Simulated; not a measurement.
# La2Ni2AlC, PBEsol with spin-orbit coupling: a self-consistent calculation at fixed positions

Program: an electronic-structure code (development build), plane waves with its own PAW datasets. The cell is a known structure type with other elements put in, then strained and with its atoms displaced. It was generated, and needn't be a real material.

## Input

Lengths are in Å, energies in eV and positions fractional. Keys for the starting density, mixing and convergence are left out.

```yaml
crystal:
  lattice:
    - [-2.162097, 3.075132, 4.590284]
    - [4.299855, 0.023151, -0.026777]
    - [2.195937, 3.126976, -4.609588]
  atoms:
    - { symbol: La, position: [0.185131, 0.689241, 0.807102] }
    - { symbol: La, position: [0.813029, 0.306177, 0.19103] }
    - { symbol: Ni, position: [0.303942, 0.004366, 0.291463] }
    - { symbol: Ni, position: [0.701804, 0.001112, 0.686063] }
    - { symbol: Al, position: [0.506382, 0.49856, 0.518419] }
    - { symbol: C, position: [0.996602, 0.001415, 0.00652] }
kpoints:
  mp_grid: { grid: [4, 5, 4], shift: [0.5, 0.0, 0.0] }
magnetization:
  noncollinear: true
  spin_orbit: true
scf:
  occupations: { method: fermi_dirac, width: 0.1359 }
hamiltonian:
  pseudopotentials: { kind: paw_fr }
  xc: pbesol
basis:
  ecutwfc: 420
```

## Result

- Free energy: -24716.7949 eV per cell, -4119.4658 eV per atom (its zero depends on the PAW datasets)
- Energy extrapolated to zero smearing: -24716.6155 eV per cell
- Valence electrons: 65
- k-points at the start of the run: 40
- Spin: spinor wavefunctions, with every site's spin moment under 0.01 μB

Electrons near each atom are the smooth valence density's integral over a sphere (radii in Å: La 1.40, Ni 1.38, Al 1.40, C 1.06). The spheres may overlap, only waves up to 11 Å⁻¹ are summed, and the values aren't ionic charges.

| Atom | Electrons |
|---|---|
| La 1 | 8.18 |
| La 2 | 8.20 |
| Ni 3 | 17.97 |
| Ni 4 | 17.94 |
| Al 5 | 2.19 |
| C 6 | 3.71 |

Long-wave Fourier components of the smooth valence density, as its integral over the cell times exp(-iG·r), in electrons:

| h k l | d, Å | Re | Im |
|---|---|---|---|
| 0 0 1 | 5.152 | -3.60 | -0.65 |
| 1 0 0 | 5.123 | -2.80 | 0.38 |
| 1 0 -1 | 4.586 | 26.6 | -2.48 |
| 1 -1 -1 | 3.912 | 27.5 | -2.01 |
| 0 1 0 | 3.874 | 27.9 | -0.65 |
| 0 1 1 | 3.551 | -16.4 | -0.99 |
| 1 -1 0 | 3.516 | -15.5 | 0.14 |
| 1 0 1 | 3.101 | -10.4 | -1.22 |
| 1 -1 -2 | 2.827 | -1.31 | 1.51 |
| 2 -1 -1 | 2.799 | -0.36 | 0.88 |
| 1 1 0 | 2.789 | -1.03 | 0.42 |
| 0 1 -1 | 2.781 | -0.60 | 0.87 |
| 1 0 -2 | 2.749 | -12.9 | 1.59 |
| 2 0 -1 | 2.736 | -12.3 | 0.98 |

This state isn't known to be the ground state.
